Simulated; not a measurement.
# Sc4Ru4, HSE06: a self-consistent calculation at fixed positions

Program: an electronic-structure code (development build), plane waves with its own PAW datasets. The cell is strained, with displaced atoms. It was generated, and needn't be a real material.

## Input

Lengths are in Å, energies in eV and positions fractional. Keys for the starting density, mixing and convergence are left out.

```yaml
crystal:
  lattice:
    - [6.514736, -0.046334, -0.092627]
    - [-0.046334, 6.264526, -0.137968]
    - [-0.046314, -0.068984, 3.154738]
  atoms:
    - { symbol: Sc, position: [0.253687, 0.261405, 0.520808] }
    - { symbol: Sc, position: [0.261649, 0.737668, 0.47364] }
    - { symbol: Sc, position: [0.718688, 0.248248, 0.509922] }
    - { symbol: Sc, position: [0.737892, 0.752069, 0.496203] }
    - { symbol: Ru, position: [0.989921, 0.997462, 0.995128] }
    - { symbol: Ru, position: [0.99298, 0.492797, 0.973973] }
    - { symbol: Ru, position: [0.495121, 0.007437, 0.980172] }
    - { symbol: Ru, position: [0.472127, 0.485074, 0.015753] }
kpoints:
  mp_grid: { grid: [2, 2, 4], shift: [0, 0, 0] }
magnetization:
  spin_polarized: false
scf:
  occupations: { method: fermi_dirac }
hamiltonian:
  pseudopotentials: { kind: paw }
  xc: hse06
basis:
  ecutwfc: 420
```

## Result

The hybrid ran on the mesh above. Its free energy and density were then corrected to a 3×3×6 mesh, by adding the change that a PBE run showed between the two meshes.

- Free energy: -32070.1090 eV per cell, -4008.7636 eV per atom (its zero depends on the PAW datasets)
- Valence electrons: 108
- k-points at the start of the run: 12
- Spin: not polarised

Electrons near each atom are the smooth valence density's integral over a sphere (radii in Å: Sc 1.40, Ru 1.40). The spheres may overlap, only waves up to 11 Å⁻¹ are summed, and the values aren't ionic charges.

| Atom | Electrons |
|---|---|
| Sc 1 | 9.99 |
| Sc 2 | 9.85 |
| Sc 3 | 9.89 |
| Sc 4 | 9.77 |
| Ru 5 | 15.17 |
| Ru 6 | 15.23 |
| Ru 7 | 15.36 |
| Ru 8 | 15.46 |

Long-wave Fourier components of the smooth valence density, as its integral over the cell times exp(-iG·r), in electrons:

| h k l | d, Å | Re | Im |
|---|---|---|---|
| 1 0 0 | 6.512 | -3.32 | -1.59 |
| 0 1 0 | 6.260 | -1.11 | -2.43 |
| 1 -1 0 | 4.548 | 0.18 | 1.55 |
| 1 1 0 | 4.478 | -0.58 | 5.51 |
| 2 0 0 | 3.256 | 14.6 | 4.18 |
| 0 0 1 | 3.151 | 14.2 | 2.27 |
| 0 2 0 | 3.130 | 14.1 | 2.15 |
| 2 -1 0 | 2.907 | 3.00 | -0.58 |
| 2 1 0 | 2.870 | -0.37 | -4.24 |
| 1 0 -1 | 2.870 | 2.91 | -2.43 |
| 0 1 -1 | 2.866 | -1.46 | -2.39 |
| 1 -2 0 | 2.838 | 2.39 | -1.23 |
| 1 0 1 | 2.805 | 1.58 | 0.64 |
| 1 2 0 | 2.804 | 2.62 | -0.50 |

This state isn't known to be the ground state.
